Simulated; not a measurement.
# Cr8Zr4, PBE: a self-consistent calculation at fixed positions

Program: an electronic-structure code (development build), plane waves with its own PAW datasets. The cell is a slab in vacuum. It was generated, and needn't be a real material.

## Input

Lengths are in Å, energies in eV and positions fractional. Keys for the starting density, mixing and convergence are left out.

```yaml
crystal:
  lattice:
    - [5.03047, 0.0, 0.0]
    - [-2.228931, -9.480595, 0.0]
    - [0.0, 0.0, 19.99524311]
  atoms:
    - { symbol: Cr, position: [0.002605, 0.184048, 0.47558384] }
    - { symbol: Cr, position: [0.475335, 0.627884, 0.53864637] }
    - { symbol: Cr, position: [0.524088, 0.206605, 0.46447724] }
    - { symbol: Cr, position: [0.272838, 0.707026, 0.44730324] }
    - { symbol: Cr, position: [0.245941, 0.047656, 0.57489889] }
    - { symbol: Cr, position: [0.788738, 0.718917, 0.44904488] }
    - { symbol: Zr, position: [0.619464, 0.894816, 0.54221175] }
    - { symbol: Zr, position: [0.865686, 0.446399, 0.51262801] }
    - { symbol: Zr, position: [0.395811, 0.429289, 0.42510111] }
    - { symbol: Zr, position: [0.100193, 0.79318, 0.57118236] }
    - { symbol: Cr, position: [0.141544, 0.919734, 0.46707699] }
    - { symbol: Cr, position: [0.297668, 0.356106, 0.56235363] }
kpoints:
  mp_grid: { grid: [4, 2, 1], shift: [0.5, 0.5, 0.0] }
magnetization:
  spin_polarized: false
scf:
  occupations: { method: fermi_dirac }
  lower_state_search: "off"
hamiltonian:
  pseudopotentials: { kind: paw }
  xc: pbe
efield:
  axis: 3
  dipole_correction: true
  amplitude: -0.017
basis:
  ecutwfc: 420
```

## Result

- Free energy: -43738.0337 eV per cell, -3644.8361 eV per atom (its zero depends on the PAW datasets)
- Energy extrapolated to zero smearing: -43737.5985 eV per cell
- Valence electrons: 160
- k-points at the start of the run: 4
- Spin: not polarised

Electrons near each atom are the smooth valence density's integral over a sphere (radii in Å: Cr 1.40, Zr 1.40). The spheres may overlap, only waves up to 11 Å⁻¹ are summed, and the values aren't ionic charges.

| Atom | Electrons |
|---|---|
| Cr 1 | 13.21 |
| Cr 2 | 13.60 |
| Cr 3 | 13.32 |
| Cr 4 | 13.59 |
| Cr 5 | 13.32 |
| Cr 6 | 13.52 |
| Zr 7 | 10.26 |
| Zr 8 | 10.05 |
| Zr 9 | 10.10 |
| Zr 10 | 10.50 |
| Cr 11 | 13.67 |
| Cr 12 | 13.17 |

Long-wave Fourier components of the smooth valence density, as the integral over the cell of the density times exp(-iG·r), in electrons:

| h k l | d, Å | Re | Im |
|---|---|---|---|
| 0 0 1 | 19.995 | -150 | 1.78 |
| 0 0 2 | 9.998 | 122 | -2.13 |
| 0 1 0 | 9.481 | 1.15 | 11.6 |
| 0 1 1 | 8.566 | -0.86 | -5.17 |
| 0 1 -1 | 8.566 | -1.32 | -16.0 |
| 0 1 2 | 6.879 | 0.32 | -0.63 |
| 0 1 -2 | 6.879 | 1.54 | 16.0 |
| 0 0 3 | 6.665 | -84.0 | 0.24 |
| 0 1 3 | 5.452 | 0.31 | 3.71 |
| 0 1 -3 | 5.452 | -1.81 | -10.9 |
| 0 0 4 | 4.999 | 43.9 | 3.77 |
| 1 0 0 | 4.897 | -6.59 | -30.5 |
| 1 -1 0 | 4.824 | 19.7 | -11.1 |
| 1 0 1 | 4.756 | 11.8 | 26.9 |

This state isn't known to be the ground state. Spin polarisation was switched off, and a magnetic state may lie much lower.
